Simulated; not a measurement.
# Rb3Te, r2SCAN: a self-consistent calculation at fixed positions

Program: an electronic-structure code (development build), plane waves with its own PAW datasets. The system is an isolated atom, molecule or cluster in a periodic box.

## Input

Lengths are in Å, energies in eV and positions fractional. Keys for the starting density, mixing and convergence are left out.

```yaml
crystal:
  lattice:
    - [13.095685, 0.0, 0.0]
    - [0.0, 12.988787, 0.0]
    - [0.0, 0.0, 13.307091]
  atoms:
    - { symbol: Rb, position: [0.497787724, 0.497955577, 0.533506499] }
    - { symbol: Rb, position: [0.309817217, 0.687632982, 0.695104763] }
    - { symbol: Rb, position: [0.690182783, 0.312367018, 0.374066476] }
    - { symbol: Te, position: [0.439626357, 0.377586342, 0.304895237] }
kpoints:
  mp_grid: { grid: [1, 1, 1], shift: [0.0, 0.0, 0.0] }
magnetization:
  spin_polarized: false
scf:
  occupations: { method: gaussian, width: 0.0137 }
  lower_state_search: "off"
hamiltonian:
  pseudopotentials: { kind: paw }
  xc: r2scan
total_charge: 1
basis:
  ecutwfc: 500
```

## Result

- Free energy: -16825.9451 eV per cell, -4206.4863 eV per atom (its zero depends on the PAW datasets)
- Energy extrapolated to zero smearing: -16825.9451 eV per cell
- Valence electrons: 42
- k-points at the start of the run: 1
- Spin: not polarised

Electrons near each atom are the smooth valence density's integral over a sphere (radii in Å: Rb 1.40, Te 1.40). The spheres may overlap, only waves up to 11 Å⁻¹ are summed, and the values aren't ionic charges.

| Atom | Electrons |
|---|---|
| Rb 1 | 7.44 |
| Rb 2 | 7.42 |
| Rb 3 | 7.44 |
| Te 4 | 14.00 |

Long-wave Fourier components of the smooth valence density, as its integral over the cell times exp(-iG·r), in electrons:

| h k l | d, Å | Re | Im |
|---|---|---|---|
| 0 0 1 | 13.307 | -21.9 | -11.9 |
| 1 0 0 | 13.096 | -29.2 | -6.03 |
| 0 1 0 | 12.989 | -26.0 | -11.5 |
| 1 0 1 | 9.334 | 22.0 | 11.0 |
| 1 0 -1 | 9.334 | 9.30 | -11.9 |
| 0 1 1 | 9.295 | -7.25 | 14.8 |
| 0 1 -1 | 9.295 | 36.4 | -1.85 |
| 1 1 0 | 9.222 | 29.6 | 14.4 |
| 1 -1 0 | 9.222 | 11.4 | -5.98 |
| 1 1 1 | 7.580 | -4.49 | -7.60 |
| 1 1 -1 | 7.580 | -29.8 | -2.22 |
| 1 -1 1 | 7.580 | -20.5 | -8.81 |
| 1 -1 -1 | 7.580 | 7.32 | 16.5 |
| 0 0 2 | 6.654 | -10.1 | 9.10 |

This state isn't known to be the ground state.
